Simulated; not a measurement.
# ThSi2Os2, r2SCAN: a self-consistent calculation at fixed positions

Program: an electronic-structure code (development build), plane waves with its own PAW datasets. The cell is a known structure type with other elements put in, at an estimated volume. It was generated, and needn't be a real material.

## Input

Lengths are in Å, energies in eV and positions fractional. Keys for the starting density, mixing and convergence are left out.

```yaml
crystal:
  lattice:
    - [0.0, 4.28502, 0.0]
    - [4.28502, 0.0, 0.0]
    - [2.14251, 2.14251, -4.998377]
  atoms:
    - { symbol: Th, position: [0.0, 0.0, 0.0] }
    - { symbol: Si, position: [0.375, 0.375, 0.25] }
    - { symbol: Si, position: [0.625, 0.625, 0.75] }
    - { symbol: Os, position: [0.75, 0.25, 0.5] }
    - { symbol: Os, position: [0.25, 0.75, 0.5] }
kpoints:
  mp_grid: { grid: [5, 5, 4], shift: [0.0, 0.0, 0.0] }
magnetization:
  spin_polarized: false
scf:
  occupations: { method: gaussian, width: 0.056 }
  lower_state_search: "off"
hamiltonian:
  pseudopotentials: { kind: paw }
  xc: r2scan
basis:
  ecutwfc: 500
```

## Result

- Free energy: -37321.7824 eV per cell, -7464.3565 eV per atom (its zero depends on the PAW datasets)
- Energy extrapolated to zero smearing: -37321.7796 eV per cell
- Valence electrons: 52
- k-points at the start of the run: 33
- Spin: not polarised

Electrons near each atom are the smooth valence density's integral over a sphere (radii in Å: Th 1.40, Si 1.40, Os 1.40). The spheres may overlap, only waves up to 11 Å⁻¹ are summed, and the values aren't ionic charges.

| Atom | Electrons |
|---|---|
| Th 1 | 8.46 |
| Si 2 | 3.84 |
| Si 3 | 3.84 |
| Os 4 | 14.99 |
| Os 5 | 14.99 |

Long-wave Fourier components of the smooth valence density, as its integral over the cell times exp(-iG·r), in electrons:

| h k l | d, Å | Re | Im |
|---|---|---|---|
| 0 0 1 | 4.998 | -18.3 | 0.00 |
| 0 1 0 | 3.938 | 3.22 | 0.00 |
| 0 1 1 | 3.938 | 3.22 | 0.00 |
| 1 0 0 | 3.938 | 3.22 | 0.00 |
| 1 0 1 | 3.938 | 3.22 | 0.00 |
| 1 1 1 | 3.030 | -12.4 | 0.00 |
| 1 -1 0 | 3.030 | -12.4 | 0.00 |
| 0 1 2 | 2.631 | 3.71 | 0.00 |
| 0 1 -1 | 2.631 | 3.71 | 0.00 |
| 1 0 2 | 2.631 | 3.71 | 0.00 |
| 1 0 -1 | 2.631 | 3.71 | 0.00 |
| 1 1 0 | 2.591 | 17.9 | 0.00 |
| 1 1 2 | 2.591 | 18.0 | 0.00 |
| 1 -1 1 | 2.591 | 18.0 | 0.00 |

This state isn't known to be the ground state.
